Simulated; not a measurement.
# SiCl3, PBEsol: a self-consistent calculation at fixed positions

Program: an electronic-structure code (development build), plane waves with its own PAW datasets. The system is an isolated atom, molecule or cluster in a periodic box.

## Input

Lengths are in Å, energies in eV and positions fractional. Keys for the starting density, mixing and convergence are left out.

```yaml
crystal:
  lattice:
    - [10.956911, 0.0, 0.0]
    - [0.0, 10.956911, 0.0]
    - [0.0, 0.0, 10.956911]
  atoms:
    - { symbol: Si, position: [0.5, 0.5, 0.5], spin: 1.0 }
    - { symbol: Cl, position: [0.664369641, 0.5, 0.567525812], spin: 0.0 }
    - { symbol: Cl, position: [0.41781518, 0.642348284, 0.567525812], spin: 0.0 }
    - { symbol: Cl, position: [0.41781518, 0.357651716, 0.567525812], spin: 0.0 }
kpoints:
  mp_grid: { grid: [1, 1, 1], shift: [0.0, 0.0, 0.0] }
magnetization:
  spin_polarized: true
scf:
  occupations: { method: gaussian, width: 0.0137 }
hamiltonian:
  pseudopotentials: { kind: paw }
  xc: pbesol
basis:
  ecutwfc: 420
```

## Result

- Free energy: -3806.4535 eV per cell, -951.6134 eV per atom (its zero depends on the PAW datasets)
- Energy extrapolated to zero smearing: -3806.4535 eV per cell
- Valence electrons: 25
- k-points at the start of the run: 1
- Spin: collinear
- Total spin moment of the cell: about 1.0 μB

Electrons near each atom are the smooth valence density's integral over a sphere (radii in Å: Si 1.40, Cl 1.28). The spheres may overlap, only waves up to 11 Å⁻¹ are summed, and the values aren't ionic charges. The spin moments are the program's own, from other spheres that don't overlap.

| Atom | Electrons | Spin moment, μB |
|---|---|---|
| Si 1 | 4.57 | 0.17 |
| Cl 2 | 6.35 | 0.06 |
| Cl 3 | 6.35 | 0.06 |
| Cl 4 | 6.35 | 0.06 |

Long-wave Fourier components of the smooth valence density, as its integral over the cell times exp(-iG·r), in electrons:

| h k l | d, Å | Re | Im |
|---|---|---|---|
| 0 0 1 | 10.957 | -21.7 | 8.22 |
| 0 1 0 | 10.957 | -18.5 | 0.00 |
| 1 0 0 | 10.957 | -18.5 | -0.85 |
| 0 1 1 | 7.748 | 16.1 | -5.87 |
| 0 1 -1 | 7.748 | 16.1 | 5.87 |
| 1 0 1 | 7.748 | 16.4 | -5.13 |
| 1 0 -1 | 7.748 | 15.8 | 6.60 |
| 1 1 0 | 7.748 | 13.3 | -1.50 |
| 1 -1 0 | 7.748 | 13.3 | -1.50 |
| 1 1 1 | 6.326 | -11.0 | 5.27 |
| 1 1 -1 | 6.326 | -12.2 | -2.67 |
| 1 -1 1 | 6.326 | -11.0 | 5.27 |
| 1 -1 -1 | 6.326 | -12.2 | -2.67 |
| 0 0 2 | 5.479 | 13.9 | -12.7 |

This state isn't known to be the ground state.
